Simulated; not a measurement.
# Sn2Mn2F12, PBE +U: a self-consistent calculation at fixed positions

Program: an electronic-structure code (development build), plane waves with its own PAW datasets. The cell matches entry 1537431 of the Crystallography Open Database, at 1.045 times its volume per atom.

## Input

Lengths are in Å, energies in eV and positions fractional. Keys for the starting density, mixing and convergence are left out.

```yaml
crystal:
  lattice:
    - [2.74510989, 1.58488742, 4.7818698]
    - [-5.49021978, 3.16977484, 9.56373959]
    - [0.0, -3.16977484, 4.7818698]
  atoms:
    - { symbol: Sn, position: [0.0, 0.0, 0.0] }
    - { symbol: Sn, position: [0.0, 0.5, 0.0] }
    - { symbol: Mn, position: [0.5, 0.25, 0.5], spin: 4.5 }
    - { symbol: Mn, position: [0.5, 0.75, 0.5], spin: -4.5 }
    - { symbol: F, position: [0.421, 0.4045, 0.019] }
    - { symbol: F, position: [0.421, 0.9045, 0.019] }
    - { symbol: F, position: [0.019, 0.2105, 0.809] }
    - { symbol: F, position: [0.019, 0.7105, 0.809] }
    - { symbol: F, position: [0.809, 0.0095, 0.421] }
    - { symbol: F, position: [0.809, 0.5095, 0.421] }
    - { symbol: F, position: [0.579, 0.0955, 0.981] }
    - { symbol: F, position: [0.579, 0.5955, 0.981] }
    - { symbol: F, position: [0.981, 0.2895, 0.191] }
    - { symbol: F, position: [0.981, 0.7895, 0.191] }
    - { symbol: F, position: [0.191, 0.4905, 0.579] }
    - { symbol: F, position: [0.191, 0.9905, 0.579] }
kpoints:
  mp_grid: { grid: [4, 2, 4], shift: [0.0, 0.0, 0.0] }
magnetization:
  spin_polarized: true
scf:
  occupations: { method: fermi_dirac, width: 0.0343 }
hamiltonian:
  pseudopotentials: { kind: paw }
  xc: pbe
  hubbard:
    projectors: all-electron-ortho-atomic
    sites: [{ species: Mn, l: d, u: 4.28, j: 0.61 }]
basis:
  ecutwfc: 420
```

## Result

- Free energy: -29547.4853 eV per cell, -1846.7178 eV per atom (its zero depends on the PAW datasets)
- Energy extrapolated to zero smearing: -29547.4853 eV per cell
- Valence electrons: 142
- k-points at the start of the run: 20
- Spin: collinear
- Total spin moment of the cell: about 0.0 μB

Electrons near each atom are the smooth valence density's integral over a sphere (radii in Å: Sn 1.40, Mn 1.40, F 0.96). The spheres may overlap, only waves up to 11 Å⁻¹ are summed, and the values aren't ionic charges. The spin moments are the program's own, from other spheres that don't overlap.

| Atom | Electrons | Spin moment, μB |
|---|---|---|
| Sn 1 | 12.30 | 0.00 |
| Sn 2 | 12.30 | 0.00 |
| Mn 3 | 13.26 | 4.58 |
| Mn 4 | 13.26 | -4.58 |
| F 5 | 6.65 | 0.00 |
| F 6 | 6.65 | 0.00 |
| F 7 | 6.65 | 0.00 |
| F 8 | 6.65 | 0.00 |
| F 9 | 6.65 | 0.00 |
| F 10 | 6.65 | 0.00 |
| F 11 | 6.65 | 0.00 |
| F 12 | 6.65 | 0.00 |
| F 13 | 6.65 | 0.00 |
| F 14 | 6.65 | 0.00 |
| F 15 | 6.65 | 0.00 |
| F 16 | 6.65 | 0.00 |

Long-wave Fourier components of the smooth valence density, as its integral over the cell times exp(-iG·r), in electrons:

| h k l | d, Å | Re | Im |
|---|---|---|---|
| 1 2 1 | 4.782 | -2.97 | 0.00 |
| 1 0 0 | 4.513 | 8.56 | 0.00 |
| 0 2 0 | 4.513 | 8.56 | 0.00 |
| 0 0 1 | 4.513 | 8.56 | 0.00 |
| 1 0 1 | 3.963 | 33.9 | 0.00 |
| 0 2 1 | 3.963 | 33.9 | 0.00 |
| 1 2 0 | 3.963 | 33.9 | 0.00 |
| 2 2 1 | 2.863 | 42.5 | 0.00 |
| 1 4 1 | 2.863 | 42.5 | 0.00 |
| 1 2 2 | 2.863 | 42.5 | 0.00 |
| 1 -2 0 | 2.745 | 6.63 | 0.00 |
| 0 2 -1 | 2.745 | 6.63 | 0.00 |
| 1 0 -1 | 2.745 | 6.63 | 0.00 |
| 2 2 2 | 2.457 | -14.1 | 0.00 |

This state isn't known to be the ground state.
